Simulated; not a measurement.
# Sb2Au2Na4, r2SCAN: a self-consistent calculation at fixed positions

Program: an electronic-structure code (development build), plane waves with its own PAW datasets. The cell is a known structure type with other elements put in, at an estimated volume, with no exact symmetry. It was generated, and needn't be a real material.

## Input

Lengths are in Å, energies in eV and positions fractional. Keys for the starting density, mixing and convergence are left out.

```yaml
crystal:
  lattice:
    - [4.68009287, 3.81440323, 0.02960965]
    - [4.63583958, -3.76010086, -0.01504635]
    - [-0.00916728, -0.03449284, -5.86008061]
  atoms:
    - { symbol: Sb, position: [0.225618, 0.766529, 0.751131] }
    - { symbol: Sb, position: [0.822866, 0.209543, 0.23329] }
    - { symbol: Au, position: [0.488049, 0.479854, 0.961453] }
    - { symbol: Au, position: [0.492252, 0.505645, 0.467829] }
    - { symbol: Na, position: [0.646094, 0.872467, 0.792383] }
    - { symbol: Na, position: [0.372405, 0.011738, 0.200028] }
    - { symbol: Na, position: [0.01413, 0.631786, 0.208724] }
    - { symbol: Na, position: [0.981527, 0.295124, 0.764525] }
kpoints:
  mp_grid: { grid: [3, 3, 3], shift: [0.0, 0.5, 0.0] }
magnetization:
  spin_polarized: false
scf:
  occupations: { method: gaussian, width: 0.0156 }
  lower_state_search: "off"
hamiltonian:
  pseudopotentials: { kind: paw }
  xc: r2scan
basis:
  ecutwfc: 500
```

## Result

- Free energy: -45283.0355 eV per cell, -5660.3794 eV per atom (its zero depends on the PAW datasets)
- Energy extrapolated to zero smearing: -45283.0355 eV per cell
- Valence electrons: 104
- k-points at the start of the run: 14
- Spin: not polarised

Electrons near each atom are the smooth valence density's integral over a sphere (radii in Å: Sb 1.40, Au 1.40, Na 1.40). The spheres may overlap, only waves up to 11 Å⁻¹ are summed, and the values aren't ionic charges.

| Atom | Electrons |
|---|---|
| Sb 1 | 13.40 |
| Sb 2 | 13.19 |
| Au 3 | 18.02 |
| Au 4 | 17.89 |
| Na 5 | 8.32 |
| Na 6 | 8.23 |
| Na 7 | 8.27 |
| Na 8 | 8.25 |

Long-wave Fourier components of the smooth valence density, as the integral over the cell of the density times exp(-iG·r), in electrons:

| h k l | d, Å | Re | Im |
|---|---|---|---|
| 1 0 0 | 5.910 | -20.0 | -2.39 |
| 0 0 1 | 5.860 | 8.69 | 1.04 |
| 0 1 0 | 5.843 | -22.6 | 2.20 |
| 1 1 0 | 4.658 | 34.7 | -4.21 |
| 1 0 -1 | 4.184 | -8.50 | 3.45 |
| 0 1 1 | 4.153 | -11.9 | -2.83 |
| 1 0 1 | 4.138 | 9.39 | -2.62 |
| 0 1 -1 | 4.123 | 17.2 | 0.05 |
| 1 -1 0 | 3.787 | -2.24 | 8.12 |
| 1 1 -1 | 3.652 | -7.97 | -0.20 |
| 1 1 1 | 3.641 | 0.03 | 3.77 |
| 1 -1 -1 | 3.198 | 9.59 | -7.24 |
| 1 -1 1 | 3.164 | -16.7 | 4.40 |
| 2 0 0 | 2.955 | 20.4 | 7.80 |

This state isn't known to be the ground state.
